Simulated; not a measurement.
# Pr2Se2Te4, PBE +U: a self-consistent calculation at fixed positions

Program: an electronic-structure code (development build), plane waves with its own PAW datasets. The cell matches entry 1535754 of the Crystallography Open Database, at 1.032 times its volume per atom.

## Input

Lengths are in Å, energies in eV and positions fractional. Keys for the starting density, mixing and convergence are left out.

```yaml
crystal:
  lattice:
    - [2.15354936, 12.64944972, 0.0]
    - [2.15354936, -12.64944972, 0.0]
    - [0.0, 0.0, -4.31720454]
  atoms:
    - { symbol: Pr, position: [0.17723, 0.82277, 0.75] }
    - { symbol: Pr, position: [0.82277, 0.17723, 0.25] }
    - { symbol: Se, position: [0.29641, 0.70359, 0.75] }
    - { symbol: Se, position: [0.70359, 0.29641, 0.25] }
    - { symbol: Te, position: [0.92758, 0.07242, 0.75] }
    - { symbol: Te, position: [0.07242, 0.92758, 0.25] }
    - { symbol: Te, position: [0.57262, 0.42738, 0.75] }
    - { symbol: Te, position: [0.42738, 0.57262, 0.25] }
kpoints:
  mp_grid: { grid: [4, 4, 4], shift: [0.5, 0.5, 0.0] }
magnetization:
  spin_polarized: true
scf:
  occupations: { method: fermi_dirac }
hamiltonian:
  pseudopotentials: { kind: paw }
  xc: pbe
  hubbard:
    projectors: all-electron-ortho-atomic
    sites: [{ species: Pr, l: f, u_eff: 3.61 }]
basis:
  ecutwfc: 420
```

## Result

- Free energy: -52735.4107 eV per cell, -6591.9263 eV per atom (its zero depends on the PAW datasets)
- Energy extrapolated to zero smearing: -52735.4049 eV per cell
- Valence electrons: 122
- k-points at the start of the run: 18
- Spin: collinear
- Total spin moment of the cell: about 4.0 μB

Electrons near each atom are the smooth valence density's integral over a sphere (radii in Å: Pr 1.40, Se 1.40, Te 1.40). The spheres may overlap, only waves up to 11 Å⁻¹ are summed, and the values aren't ionic charges. The spin moments are the program's own, from other spheres that don't overlap.

| Atom | Electrons | Spin moment, μB |
|---|---|---|
| Pr 1 | 10.29 | 2.00 |
| Pr 2 | 10.29 | 2.00 |
| Se 3 | 15.08 | -0.03 |
| Se 4 | 15.08 | -0.03 |
| Te 5 | 14.04 | -0.01 |
| Te 6 | 14.04 | -0.01 |
| Te 7 | 14.05 | -0.01 |
| Te 8 | 14.05 | -0.01 |

Long-wave Fourier components of the smooth valence density, as its integral over the cell times exp(-iG·r), in electrons:

| h k l | d, Å | Re | Im |
|---|---|---|---|
| 1 -1 0 | 12.649 | -3.21 | 0.00 |
| 2 -2 0 | 6.325 | -7.64 | 0.00 |
| 0 1 0 | 4.246 | -0.38 | 0.00 |
| 1 0 0 | 4.246 | -0.38 | 0.00 |
| 3 -3 0 | 4.216 | -23.9 | 0.00 |
| 1 -1 1 | 4.086 | -1.76 | 0.00 |
| 1 -1 -1 | 4.086 | 1.76 | 0.00 |
| 1 -2 0 | 3.836 | 4.84 | 0.00 |
| 2 -1 0 | 3.836 | 4.84 | 0.00 |
| 2 -2 1 | 3.566 | 8.97 | 0.00 |
| 2 -2 -1 | 3.566 | -8.97 | 0.00 |
| 2 -3 0 | 3.280 | -13.5 | 0.00 |
| 3 -2 0 | 3.280 | -13.5 | 0.00 |
| 4 -4 0 | 3.162 | -59.6 | 0.00 |

This state isn't known to be the ground state. An open f shell has many self-consistent states, and a run often ends in a higher one.
